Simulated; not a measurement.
# BaSnAgSe4, PBE: a self-consistent calculation at fixed positions

Program: an electronic-structure code (development build), plane waves with its own PAW datasets. The cell is a crystal's, with a point defect. It was generated, and needn't be a real material.

## Input

Lengths are in Å, energies in eV and positions fractional. Keys for the starting density, mixing and convergence are left out.

```yaml
crystal:
  lattice:
    - [-3.541349, 3.906653, 4.149854]
    - [3.690131, -3.919001, 4.287934]
    - [3.425156, 3.808757, -4.160961]
  atoms:
    - { symbol: Ba, position: [0.00034, 0.994246, 0.985235] }
    - { symbol: Sn, position: [0.512701, 0.49705, 0.021381] }
    - { symbol: Ag, position: [0.271134, 0.819841, 0.50234] }
    - { symbol: Se, position: [0.528435, 0.59799, 0.403491] }
    - { symbol: Se, position: [0.135747, 0.123415, 0.597632] }
    - { symbol: Se, position: [0.516924, 0.906603, 0.996653] }
    - { symbol: Se, position: [0.857162, 0.468643, 0.967587] }
kpoints:
  mp_grid: { grid: [3, 3, 4], shift: [0.5, 0.0, 0.5] }
magnetization:
  spin_polarized: false
scf:
  occupations: { method: fermi_dirac }
  lower_state_search: "off"
hamiltonian:
  pseudopotentials: { kind: paw }
  xc: pbe
basis:
  ecutwfc: 420
```

## Result

- Free energy: -41444.8948 eV per cell, -5920.6993 eV per atom (its zero depends on the PAW datasets)
- Energy extrapolated to zero smearing: -41444.8349 eV per cell
- Valence electrons: 107
- k-points at the start of the run: 18
- Spin: not polarised

Electrons near each atom are the smooth valence density's integral over a sphere (radii in Å: Ba 1.40, Sn 1.40, Ag 1.40, Se 1.40). The spheres may overlap, only waves up to 11 Å⁻¹ are summed, and the values aren't ionic charges.

| Atom | Electrons |
|---|---|
| Ba 1 | 7.32 |
| Sn 2 | 12.40 |
| Ag 3 | 18.04 |
| Se 4 | 15.20 |
| Se 5 | 15.06 |
| Se 6 | 14.86 |
| Se 7 | 14.95 |

Long-wave Fourier components of the smooth valence density, as its integral over the cell times exp(-iG·r), in electrons:

| h k l | d, Å | Re | Im |
|---|---|---|---|
| 0 1 -1 | 5.697 | -22.8 | -20.7 |
| 1 0 0 | 5.686 | -16.7 | -11.1 |
| 0 1 0 | 5.533 | -1.06 | 18.4 |
| 1 0 -1 | 5.343 | -9.54 | 19.2 |
| 1 -1 0 | 5.309 | 7.31 | -1.56 |
| 0 0 1 | 5.150 | 5.97 | 2.54 |
| 1 1 -1 | 4.217 | -26.2 | 16.4 |
| 1 -1 1 | 3.856 | -5.12 | -2.57 |
| 1 -1 -1 | 3.555 | -14.9 | 2.18 |
| 0 2 -1 | 3.348 | 33.9 | 24.5 |
| 1 1 0 | 3.302 | 15.9 | -43.1 |
| 2 0 -1 | 3.258 | 24.4 | 24.6 |
| 1 1 -2 | 3.224 | 9.97 | -32.5 |
| 1 -2 1 | 3.202 | -2.87 | 21.0 |

This state isn't known to be the ground state.
